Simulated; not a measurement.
# K2OsCl6, r2SCAN: a self-consistent calculation at fixed positions

Program: an electronic-structure code (development build), plane waves with its own PAW datasets. The cell is strained, with displaced atoms. It was generated, and needn't be a real material.

## Input

Lengths are in Å, energies in eV and positions fractional. Keys for the starting density, mixing and convergence are left out.

```yaml
crystal:
  lattice:
    - [0.00581, 4.905973, 4.911941]
    - [4.919481, 0.002489, 4.915262]
    - [4.917806, 4.90762, 0.004163]
  atoms:
    - { symbol: K, position: [0.266852, 0.255156, 0.238694] }
    - { symbol: K, position: [0.735732, 0.753989, 0.748312] }
    - { symbol: Os, position: [0.007732, 0.996658, 0.037617] }
    - { symbol: Cl, position: [0.779374, 0.222591, 0.21016] }
    - { symbol: Cl, position: [0.223884, 0.714428, 0.273123] }
    - { symbol: Cl, position: [0.230726, 0.752972, 0.769762] }
    - { symbol: Cl, position: [0.742495, 0.221505, 0.759861] }
    - { symbol: Cl, position: [0.220303, 0.236803, 0.747682] }
    - { symbol: Cl, position: [0.706475, 0.727836, 0.301702] }
kpoints:
  mp_grid: { grid: [3, 3, 3], shift: [0.0, 0.5, 0.5] }
magnetization:
  spin_polarized: false
scf:
  occupations: { method: fermi_dirac }
  lower_state_search: "off"
hamiltonian:
  pseudopotentials: { kind: paw }
  xc: r2scan
basis:
  ecutwfc: 500
```

## Result

- Free energy: -20993.6008 eV per cell, -2332.6223 eV per atom (its zero depends on the PAW datasets)
- Energy extrapolated to zero smearing: -20993.4566 eV per cell
- Valence electrons: 76
- k-points at the start of the run: 14
- Spin: not polarised

Electrons near each atom are the smooth valence density's integral over a sphere (radii in Å: K 1.40, Os 1.40, Cl 1.28). The spheres may overlap, only waves up to 11 Å⁻¹ are summed, and the values aren't ionic charges.

| Atom | Electrons |
|---|---|
| K 1 | 7.80 |
| K 2 | 7.79 |
| Os 3 | 15.11 |
| Cl 4 | 6.63 |
| Cl 5 | 6.29 |
| Cl 6 | 6.20 |
| Cl 7 | 6.16 |
| Cl 8 | 6.29 |
| Cl 9 | 6.15 |

Long-wave Fourier components of the smooth valence density, as the integral over the cell of the density times exp(-iG·r), in electrons:

| h k l | d, Å | Re | Im |
|---|---|---|---|
| 1 1 1 | 5.675 | 16.8 | -2.60 |
| 0 1 0 | 5.672 | 13.7 | 0.44 |
| 0 0 1 | 5.669 | 13.1 | -2.42 |
| 1 0 0 | 5.667 | 13.7 | -0.67 |
| 0 1 1 | 4.916 | 9.89 | -3.73 |
| 1 1 0 | 4.912 | 9.68 | 0.25 |
| 1 0 1 | 4.906 | 9.04 | -2.90 |
| 1 2 1 | 3.477 | 12.8 | -3.50 |
| 1 1 2 | 3.474 | 12.0 | -6.42 |
| 1 0 -1 | 3.472 | 13.8 | 0.69 |
| 2 1 1 | 3.471 | 13.5 | -8.57 |
| 1 -1 0 | 3.471 | 13.3 | 2.20 |
| 0 1 -1 | 3.471 | 13.4 | -2.76 |
| 1 2 2 | 2.966 | 6.40 | -4.63 |

This state isn't known to be the ground state.
